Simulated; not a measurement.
# AlO2Cu, PBE: a self-consistent calculation at fixed positions

Program: an electronic-structure code (development build), plane waves with its own PAW datasets. The cell is a known structure type with other elements put in, then strained and with its atoms displaced. It was generated, and needn't be a real material.

## Input

Lengths are in Å, energies in eV and positions fractional. Keys for the starting density, mixing and convergence are left out.

```yaml
crystal:
  lattice:
    - [0.742577, -1.340383, -2.57238]
    - [-0.003562, 1.522789, -2.565158]
    - [5.0952, 1.351969, 2.587575]
  atoms:
    - { symbol: Al, position: [0.453045, 0.52713, 0.488592] }
    - { symbol: O, position: [0.074379, 0.139465, 0.355055] }
    - { symbol: O, position: [0.874898, 0.877488, 0.646294] }
    - { symbol: Cu, position: [0.046528, 0.011321, 0.996285] }
kpoints:
  mp_grid: { grid: [7, 7, 3], shift: [0.0, 0.0, 0.0] }
magnetization:
  spin_polarized: false
scf:
  occupations: { method: fermi_dirac }
  lower_state_search: "off"
hamiltonian:
  pseudopotentials: { kind: paw }
  xc: pbe
basis:
  ecutwfc: 420
```

## Result

- Free energy: -8300.1001 eV per cell, -2075.0250 eV per atom (its zero depends on the PAW datasets)
- Energy extrapolated to zero smearing: -8300.1001 eV per cell
- Valence electrons: 34
- k-points at the start of the run: 74
- Spin: not polarised

Electrons near each atom are the smooth valence density's integral over a sphere (radii in Å: Al 1.40, O 0.95, Cu 1.40). The spheres may overlap, only waves up to 11 Å⁻¹ are summed, and the values aren't ionic charges.

| Atom | Electrons |
|---|---|
| Al 1 | 3.93 |
| O 2 | 5.87 |
| O 3 | 5.82 |
| Cu 4 | 18.49 |

Long-wave Fourier components of the smooth valence density, as the integral over the cell of the density times exp(-iG·r), in electrons:

| h k l | d, Å | Re | Im |
|---|---|---|---|
| 0 0 1 | 5.594 | 8.78 | 0.33 |
| 0 0 2 | 2.797 | 12.3 | 0.71 |
| 1 1 -1 | 2.570 | 18.0 | -4.42 |
| 1 0 0 | 2.542 | 19.0 | -2.87 |
| 0 1 0 | 2.536 | 18.6 | -1.20 |
| 1 1 0 | 2.474 | 13.4 | -4.56 |
| 1 0 -1 | 2.468 | 12.4 | -4.06 |
| 0 1 -1 | 2.455 | 14.4 | -1.32 |
| 1 1 -2 | 2.218 | 4.42 | -5.69 |
| 0 1 1 | 2.188 | 5.35 | -0.21 |
| 1 0 1 | 2.187 | 5.24 | -4.24 |
| 1 0 -2 | 2.052 | 6.23 | -4.70 |
| 1 1 1 | 2.044 | 5.61 | -4.42 |
| 0 1 -2 | 2.040 | 6.03 | -1.13 |

This state isn't known to be the ground state.
